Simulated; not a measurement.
# SrSOs3, r2SCAN: a self-consistent calculation at fixed positions

Program: an electronic-structure code (development build), plane waves with its own PAW datasets. The cell is a known structure type with other elements put in, at an estimated volume. It was generated, and needn't be a real material.

## Input

Lengths are in Å, energies in eV and positions fractional. Keys for the starting density, mixing and convergence are left out.

```yaml
crystal:
  lattice:
    - [4.08618775, 0.0, 0.0]
    - [0.0, 4.08618775, 0.0]
    - [0.0, 0.0, 4.08618775]
  atoms:
    - { symbol: Sr, position: [0.0, 0.0, 0.0] }
    - { symbol: S, position: [0.5, 0.5, 0.5] }
    - { symbol: Os, position: [0.0, 0.5, 0.5] }
    - { symbol: Os, position: [0.5, 0.0, 0.5] }
    - { symbol: Os, position: [0.5, 0.5, 0.0] }
kpoints:
  mp_grid: { grid: [5, 5, 5], shift: [0.0, 0.0, 0.0] }
magnetization:
  spin_polarized: false
scf:
  occupations: { method: methfessel_paxton, width: 0.0331 }
  lower_state_search: "off"
hamiltonian:
  pseudopotentials: { kind: paw }
  xc: r2scan
basis:
  ecutwfc: 500
```

## Result

- Free energy: -38645.5949 eV per cell, -7729.1190 eV per atom (its zero depends on the PAW datasets)
- Energy extrapolated to zero smearing: -38645.5946 eV per cell
- Valence electrons: 64
- k-points at the start of the run: 10
- Spin: not polarised

Electrons near each atom are the smooth valence density's integral over a sphere (radii in Å: Sr 1.40, S 1.32, Os 1.40). The spheres may overlap, only waves up to 11 Å⁻¹ are summed, and the values aren't ionic charges.

| Atom | Electrons |
|---|---|
| Sr 1 | 8.66 |
| S 2 | 8.54 |
| Os 3 | 15.81 |
| Os 4 | 15.81 |
| Os 5 | 15.81 |

Long-wave Fourier components of the smooth valence density, as its integral over the cell times exp(-iG·r), in electrons:

| h k l | d, Å | Re | Im |
|---|---|---|---|
| 0 0 1 | 4.086 | -8.92 | 0.00 |
| 0 1 0 | 4.086 | -8.92 | 0.00 |
| 1 0 0 | 4.086 | -8.92 | 0.00 |
| 0 1 1 | 2.889 | -1.99 | 0.00 |
| 0 1 -1 | 2.889 | -1.99 | 0.00 |
| 1 0 1 | 2.889 | -1.99 | 0.00 |
| 1 0 -1 | 2.889 | -1.99 | 0.00 |
| 1 1 0 | 2.889 | -1.99 | 0.00 |
| 1 -1 0 | 2.889 | -1.99 | 0.00 |
| 1 1 1 | 2.359 | 22.0 | 0.00 |
| 1 1 -1 | 2.359 | 22.0 | 0.00 |
| 1 -1 1 | 2.359 | 22.0 | 0.00 |
| 1 -1 -1 | 2.359 | 22.0 | 0.00 |
| 0 0 2 | 2.043 | 19.5 | 0.00 |

This state isn't known to be the ground state.
